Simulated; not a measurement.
# Al2H6, r2SCAN: a self-consistent calculation at fixed positions

Program: an electronic-structure code (development build), plane waves with its own PAW datasets. The cell is a slab in vacuum. It was generated, and needn't be a real material.

## Input

Lengths are in Å, energies in eV and positions fractional. Keys for the starting density, mixing and convergence are left out.

```yaml
crystal:
  lattice:
    - [4.507151, 0.0, 0.0]
    - [2.228473, 4.177479, 0.0]
    - [0.0, 0.0, 12.915691]
  atoms:
    - { symbol: Al, position: [0.732339, 0.675523, 0.257697] }
    - { symbol: Al, position: [0.388225, 0.361739, 0.110173] }
    - { symbol: H, position: [0.691716, 0.39168, 0.187539] }
    - { symbol: H, position: [0.058546, 0.648182, 0.186871] }
    - { symbol: H, position: [0.431818, 0.018365, 0.186399] }
    - { symbol: H, position: [0.092684, 0.328663, 0.03772] }
    - { symbol: H, position: [0.708734, 0.072892, 0.038406] }
    - { symbol: H, position: [0.346513, 0.696315, 0.038949] }
kpoints:
  mp_grid: { grid: [5, 4, 1], shift: [0.0, 0.0, 0.0] }
magnetization:
  spin_polarized: false
scf:
  occupations: { method: fermi_dirac }
  lower_state_search: "off"
hamiltonian:
  pseudopotentials: { kind: paw }
  xc: r2scan
basis:
  ecutwfc: 500
```

## Result

- Free energy: -1171.4478 eV per cell, -146.4310 eV per atom (its zero depends on the PAW datasets)
- Energy extrapolated to zero smearing: -1171.3945 eV per cell
- Valence electrons: 12
- k-points at the start of the run: 11
- Spin: not polarised

Electrons near each atom are the smooth valence density's integral over a sphere (radii in Å: Al 1.40, H 0.66). The spheres may overlap, only waves up to 11 Å⁻¹ are summed, and the values aren't ionic charges.

| Atom | Electrons |
|---|---|
| Al 1 | 1.94 |
| Al 2 | 2.37 |
| H 3 | 0.71 |
| H 4 | 0.71 |
| H 5 | 0.67 |
| H 6 | 0.60 |
| H 7 | 0.60 |
| H 8 | 0.59 |

Long-wave Fourier components of the smooth valence density, as the integral over the cell of the density times exp(-iG·r), in electrons:

| h k l | d, Å | Re | Im |
|---|---|---|---|
| 0 0 1 | 12.916 | 6.12 | -7.77 |
| 0 0 2 | 6.458 | -0.96 | -5.19 |
| 0 0 3 | 4.305 | -0.93 | -0.67 |
| 0 1 0 | 4.178 | -1.50 | -0.17 |
| 1 0 0 | 3.977 | -1.22 | 0.09 |
| 0 1 1 | 3.975 | -0.20 | 0.21 |
| 0 1 -1 | 3.975 | -0.94 | -2.11 |
| 1 1 0 | 3.957 | -0.89 | 0.84 |
| 1 0 1 | 3.801 | -0.11 | 0.04 |
| 1 0 -1 | 3.801 | -1.21 | -1.64 |
| 1 1 1 | 3.783 | 0.41 | 1.96 |
| 1 1 -1 | 3.783 | -0.13 | 0.05 |
| 0 1 2 | 3.508 | -0.21 | -0.45 |
| 0 1 -2 | 3.508 | 1.21 | -1.75 |

This state isn't known to be the ground state.
